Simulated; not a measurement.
# Mo2O6Sr2, LDA: a self-consistent calculation at fixed positions

Program: an electronic-structure code (development build), plane waves with its own PAW datasets. The cell is a known structure type with other elements put in, at an estimated volume. It was generated, and needn't be a real material.

## Input

Lengths are in Å, energies in eV and positions fractional. Keys for the starting density, mixing and convergence are left out.

```yaml
crystal:
  lattice:
    - [0.0, 3.9250295, 3.9250295]
    - [3.9250295, 0.0, 3.9250295]
    - [3.9250295, 3.9250295, 0.0]
  atoms:
    - { symbol: Mo, position: [0.0, 0.0, 0.0], spin: 2.0 }
    - { symbol: Mo, position: [0.5, 0.5, 0.5], spin: 2.0 }
    - { symbol: O, position: [0.75, 0.25, 0.25] }
    - { symbol: O, position: [0.25, 0.75, 0.75] }
    - { symbol: O, position: [0.25, 0.75, 0.25] }
    - { symbol: O, position: [0.75, 0.25, 0.75] }
    - { symbol: O, position: [0.25, 0.25, 0.75] }
    - { symbol: O, position: [0.75, 0.75, 0.25] }
    - { symbol: Sr, position: [0.25, 0.25, 0.25] }
    - { symbol: Sr, position: [0.75, 0.75, 0.75] }
kpoints:
  mp_grid: { grid: [4, 4, 4], shift: [0.0, 0.0, 0.0] }
magnetization:
  spin_polarized: true
scf:
  occupations: { method: fermi_dirac, width: 0.0678 }
hamiltonian:
  pseudopotentials: { kind: paw }
  xc: lda
basis:
  ecutwfc: 420
```

## Result

- Free energy: -19916.4698 eV per cell, -1991.6470 eV per atom (its zero depends on the PAW datasets)
- Energy extrapolated to zero smearing: -19916.4414 eV per cell
- Valence electrons: 84
- k-points at the start of the run: 8
- Spin: collinear, with every site's spin moment under 0.01 μB

Electrons near each atom are the smooth valence density's integral over a sphere (radii in Å: Mo 1.40, O 0.95, Sr 1.40). The spheres may overlap, only waves up to 11 Å⁻¹ are summed, and the values aren't ionic charges.

| Atom | Electrons |
|---|---|
| Mo 1 | 13.66 |
| Mo 2 | 13.66 |
| O 3 | 5.76 |
| O 4 | 5.76 |
| O 5 | 5.76 |
| O 6 | 5.76 |
| O 7 | 5.76 |
| O 8 | 5.76 |
| Sr 9 | 8.06 |
| Sr 10 | 8.06 |

Long-wave Fourier components of the smooth valence density, as its integral over the cell times exp(-iG·r), in electrons:

| h k l | d, Å | Re | Im |
|---|---|---|---|
| 0 1 1 | 3.925 | 17.1 | 0.00 |
| 1 0 1 | 3.925 | 17.1 | 0.00 |
| 1 1 0 | 3.925 | 17.1 | 0.00 |
| 0 1 -1 | 2.775 | 13.9 | 0.00 |
| 1 0 -1 | 2.775 | 13.9 | 0.00 |
| 1 1 2 | 2.775 | 13.9 | 0.00 |
| 1 2 1 | 2.775 | 13.9 | 0.00 |
| 1 -1 0 | 2.775 | 13.9 | 0.00 |
| 2 1 1 | 2.775 | 13.9 | 0.00 |
| 0 0 2 | 2.266 | -16.4 | 0.00 |
| 0 2 0 | 2.266 | -16.4 | 0.00 |
| 2 0 0 | 2.266 | -16.4 | 0.00 |
| 2 2 2 | 2.266 | -16.4 | 0.00 |
| 0 2 2 | 1.962 | 30.3 | 0.00 |

This state isn't known to be the ground state.
